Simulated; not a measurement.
# Pt3Mg3Nd3, r2SCAN: a self-consistent calculation at fixed positions

Program: an electronic-structure code (development build), plane waves with its own PAW datasets. The cell matches entry 7222780 of the Crystallography Open Database, at 1.019 times its volume per atom.

## Input

Lengths are in Å, energies in eV and positions fractional. Keys for the starting density, mixing and convergence are left out.

```yaml
crystal:
  lattice:
    - [7.53538665, 0.0, 0.0]
    - [-3.76769333, 6.52583805, 0.0]
    - [0.0, 0.0, 4.14124241]
  atoms:
    - { symbol: Pt, position: [0.3333, 0.6667, 0.5] }
    - { symbol: Pt, position: [0.6667, 0.3333, 0.5] }
    - { symbol: Mg, position: [0.2414, 0.0, 0.5] }
    - { symbol: Mg, position: [0.7586, 0.7586, 0.5] }
    - { symbol: Mg, position: [0.0, 0.2414, 0.5] }
    - { symbol: Pt, position: [0.0, 0.0, 0.0] }
    - { symbol: Nd, position: [0.58663, 0.0, 0.0], spin: 3.0 }
    - { symbol: Nd, position: [0.41337, 0.41337, 0.0], spin: 3.0 }
    - { symbol: Nd, position: [0.0, 0.58663, 0.0], spin: 3.0 }
kpoints:
  mp_grid: { grid: [3, 3, 4], shift: [0.0, 0.0, 0.0] }
magnetization:
  spin_polarized: true
scf:
  occupations: { method: fermi_dirac }
hamiltonian:
  pseudopotentials: { kind: paw }
  xc: r2scan
basis:
  ecutwfc: 500
```

## Result

- Free energy: -65434.1059 eV per cell, -7270.4562 eV per atom (its zero depends on the PAW datasets)
- Energy extrapolated to zero smearing: -65433.9541 eV per cell
- Valence electrons: 126
- k-points at the start of the run: 19 (the crystal's symmetry wasn't imposed)
- Spin: collinear
- Total spin moment of the cell: about 10.8 μB

Electrons near each atom are the smooth valence density's integral over a sphere (radii in Å: Pt 1.40, Mg 1.40, Nd 1.40). The spheres may overlap, only waves up to 11 Å⁻¹ are summed, and the values aren't ionic charges. The spin moments are the program's own, from other spheres that don't overlap.

| Atom | Electrons | Spin moment, μB |
|---|---|---|
| Pt 1 | 17.04 | -0.04 |
| Pt 2 | 17.04 | -0.03 |
| Mg 3 | 9.05 | 0.02 |
| Mg 4 | 9.05 | 0.02 |
| Mg 5 | 9.05 | 0.02 |
| Pt 6 | 17.08 | -0.01 |
| Nd 7 | 11.54 | 3.33 |
| Nd 8 | 11.54 | 3.33 |
| Nd 9 | 11.54 | 3.33 |

Long-wave Fourier components of the smooth valence density, as its integral over the cell times exp(-iG·r), in electrons:

| h k l | d, Å | Re | Im |
|---|---|---|---|
| 0 1 0 | 6.526 | 1.86 | 0.00 |
| 1 -1 0 | 6.526 | 1.85 | 0.00 |
| 1 0 0 | 6.526 | 1.86 | 0.00 |
| 0 0 1 | 4.141 | -10.9 | 0.00 |
| 1 -2 0 | 3.768 | 21.8 | 1.30 |
| 1 1 0 | 3.768 | 21.8 | 1.30 |
| 2 -1 0 | 3.768 | 21.8 | -1.30 |
| 0 1 1 | 3.497 | 10.9 | 0.00 |
| 0 1 -1 | 3.497 | 10.9 | 0.00 |
| 1 -1 1 | 3.497 | 10.9 | 0.00 |
| 1 -1 -1 | 3.497 | 10.9 | 0.00 |
| 1 0 1 | 3.497 | 10.9 | 0.00 |
| 1 0 -1 | 3.497 | 10.9 | 0.00 |
| 0 2 0 | 3.263 | 6.70 | 0.00 |

This state isn't known to be the ground state. An open f shell has many self-consistent states, and a run often ends in a higher one.
